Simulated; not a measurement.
# Ta4S10Co2, a composed functional: a self-consistent calculation at fixed positions

Program: an electronic-structure code (development build), plane waves with its own PAW datasets. The cell is a known structure type with other elements put in, then strained and with its atoms displaced. It was generated, and needn't be a real material.

## Input

Lengths are in Å, energies in eV and positions fractional. Keys for the starting density, mixing and convergence are left out.

```yaml
crystal:
  lattice:
    - [3.315981, 0.004714, 0.003445]
    - [1.649505, -5.95323, -0.035418]
    - [-0.015476, -0.092701, -14.718137]
  atoms:
    - { symbol: Ta, position: [0.791976, 0.532395, 0.891498] }
    - { symbol: Ta, position: [0.285813, 0.421008, 0.395975] }
    - { symbol: Ta, position: [0.28371, 0.445878, 0.099635] }
    - { symbol: Ta, position: [0.728904, 0.561483, 0.619972] }
    - { symbol: S, position: [0.807401, 0.364494, 0.756323] }
    - { symbol: S, position: [0.140133, 0.690171, 0.244544] }
    - { symbol: S, position: [0.363099, 0.269357, 0.952555] }
    - { symbol: S, position: [0.644057, 0.69681, 0.454122] }
    - { symbol: S, position: [0.62713, 0.710612, 0.038876] }
    - { symbol: S, position: [0.352732, 0.264591, 0.553087] }
    - { symbol: S, position: [0.105546, 0.855383, 0.86621] }
    - { symbol: S, position: [0.919207, 0.161467, 0.36076] }
    - { symbol: S, position: [0.958219, 0.140554, 0.131508] }
    - { symbol: S, position: [0.076941, 0.838671, 0.633761] }
    - { symbol: Co, position: [0.198126, 0.581482, 0.749963] }
    - { symbol: Co, position: [0.814931, 0.383761, 0.244882] }
kpoints:
  mp_grid: { grid: [6, 3, 2], shift: [0.5, 0.5, 0.0] }
magnetization:
  spin_polarized: false
scf:
  occupations: { method: fermi_dirac, width: 0.0129 }
  lower_state_search: "off"
hamiltonian:
  pseudopotentials: { kind: paw }
  xc: { exchange: slater, correlation: lda }
basis:
  ecutwfc: 420
```

## Result

- Free energy: -57564.5799 eV per cell, -3597.7862 eV per atom (its zero depends on the PAW datasets)
- Energy extrapolated to zero smearing: -57564.5766 eV per cell
- Valence electrons: 146
- k-points at the start of the run: 18
- Spin: not polarised

Electrons near each atom are the smooth valence density's integral over a sphere (radii in Å: Ta 1.40, S 1.32, Co 1.39). The spheres may overlap, only waves up to 11 Å⁻¹ are summed, and the values aren't ionic charges.

| Atom | Electrons |
|---|---|
| Ta 1 | 11.58 |
| Ta 2 | 11.39 |
| Ta 3 | 11.37 |
| Ta 4 | 11.58 |
| S 5 | 5.96 |
| S 6 | 5.20 |
| S 7 | 5.54 |
| S 8 | 5.41 |
| S 9 | 5.51 |
| S 10 | 5.34 |
| S 11 | 5.26 |
| S 12 | 5.63 |
| S 13 | 5.38 |
| S 14 | 5.50 |
| Co 15 | 17.71 |
| Co 16 | 17.12 |

Long-wave Fourier components of the smooth valence density, as its integral over the cell times exp(-iG·r), in electrons:

| h k l | d, Å | Re | Im |
|---|---|---|---|
| 0 0 1 | 14.717 | 2.09 | 2.00 |
| 0 0 2 | 7.359 | -17.9 | -1.01 |
| 0 1 0 | 5.955 | -62.4 | -4.61 |
| 0 1 1 | 5.545 | -26.3 | -5.11 |
| 0 1 -1 | 5.497 | 23.9 | 4.34 |
| 0 0 3 | 4.906 | 1.21 | -1.14 |
| 0 1 2 | 4.658 | 19.8 | 0.94 |
| 0 1 -2 | 4.601 | 14.0 | 0.34 |
| 0 1 3 | 3.810 | 3.60 | 6.03 |
| 0 1 -3 | 3.763 | -4.77 | -3.49 |
| 0 0 4 | 3.679 | -2.40 | 2.71 |
| 1 0 0 | 3.197 | 12.7 | -0.91 |
| 1 1 0 | 3.192 | 4.34 | -0.68 |
| 0 1 4 | 3.148 | -8.27 | -2.97 |

This state isn't known to be the ground state.
